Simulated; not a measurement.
# F6Cs2MnK, a composed functional: a self-consistent calculation at fixed positions

Program: an electronic-structure code (development build), plane waves with its own PAW datasets. The cell matches entry 1522260 of the Crystallography Open Database, at 1.037 times its volume per atom.

## Input

Lengths are in Å, energies in eV and positions fractional. Keys for the starting density, mixing and convergence are left out.

```yaml
crystal:
  lattice:
    - [0.0, 6.201223, 0.0]
    - [6.201223, 0.0, 0.0]
    - [3.100611, 3.100611, -4.54564]
  atoms:
    - { symbol: F, position: [0.218, 0.218, 0.564] }
    - { symbol: F, position: [0.782, 0.782, 0.436] }
    - { symbol: F, position: [0.21, 0.21, 0.0] }
    - { symbol: F, position: [0.21, 0.79, 0.0] }
    - { symbol: F, position: [0.79, 0.79, 0.0] }
    - { symbol: F, position: [0.79, 0.21, 0.0] }
    - { symbol: Cs, position: [0.25, 0.75, 0.5] }
    - { symbol: Cs, position: [0.75, 0.25, 0.5] }
    - { symbol: Mn, position: [0.0, 0.0, 0.0] }
    - { symbol: K, position: [0.5, 0.5, 0.0] }
kpoints:
  mp_grid: { grid: [4, 4, 4], shift: [0.0, 0.0, 0.5] }
magnetization:
  spin_polarized: false
scf:
  occupations: { method: fermi_dirac }
  lower_state_search: "off"
hamiltonian:
  pseudopotentials: { kind: paw }
  xc:
    exchange: { pbe: { weight: 1.0, kappa: 0.548, mu: 0.2157 } }
    correlation: lyp
basis:
  ecutwfc: 420
```

## Result

- Free energy: -21592.3176 eV per cell, -2159.2318 eV per atom (its zero depends on the PAW datasets)
- Energy extrapolated to zero smearing: -21592.1305 eV per cell
- Valence electrons: 84
- k-points at the start of the run: 11
- Spin: not polarised

Electrons near each atom are the smooth valence density's integral over a sphere (radii in Å: F 0.96, Cs 1.40, Mn 1.40, K 1.40). The spheres may overlap, only waves up to 11 Å⁻¹ are summed, and the values aren't ionic charges.

| Atom | Electrons |
|---|---|
| F 1 | 6.69 |
| F 2 | 6.69 |
| F 3 | 6.72 |
| F 4 | 6.72 |
| F 5 | 6.72 |
| F 6 | 6.72 |
| Cs 7 | 6.68 |
| Cs 8 | 6.68 |
| Mn 9 | 15.82 |
| K 10 | 7.91 |

Long-wave Fourier components of the smooth valence density, as its integral over the cell times exp(-iG·r), in electrons:

| h k l | d, Å | Re | Im |
|---|---|---|---|
| 0 1 0 | 5.123 | 14.8 | 0.00 |
| 0 1 1 | 5.123 | 14.8 | 0.00 |
| 1 0 0 | 5.123 | 14.8 | 0.00 |
| 1 0 1 | 5.123 | 14.8 | 0.00 |
| 0 0 1 | 4.546 | 22.0 | 0.00 |
| 1 1 1 | 4.385 | 22.6 | 0.00 |
| 1 -1 0 | 4.385 | 22.6 | 0.00 |
| 1 1 0 | 3.156 | 13.3 | 0.00 |
| 1 1 2 | 3.156 | 13.3 | 0.00 |
| 1 -1 1 | 3.156 | 13.3 | 0.00 |
| 1 -1 -1 | 3.156 | 13.3 | 0.00 |
| 0 2 1 | 3.101 | 13.6 | 0.00 |
| 2 0 1 | 3.101 | 13.6 | 0.00 |
| 0 1 2 | 2.723 | 4.29 | 0.00 |

This state isn't known to be the ground state.
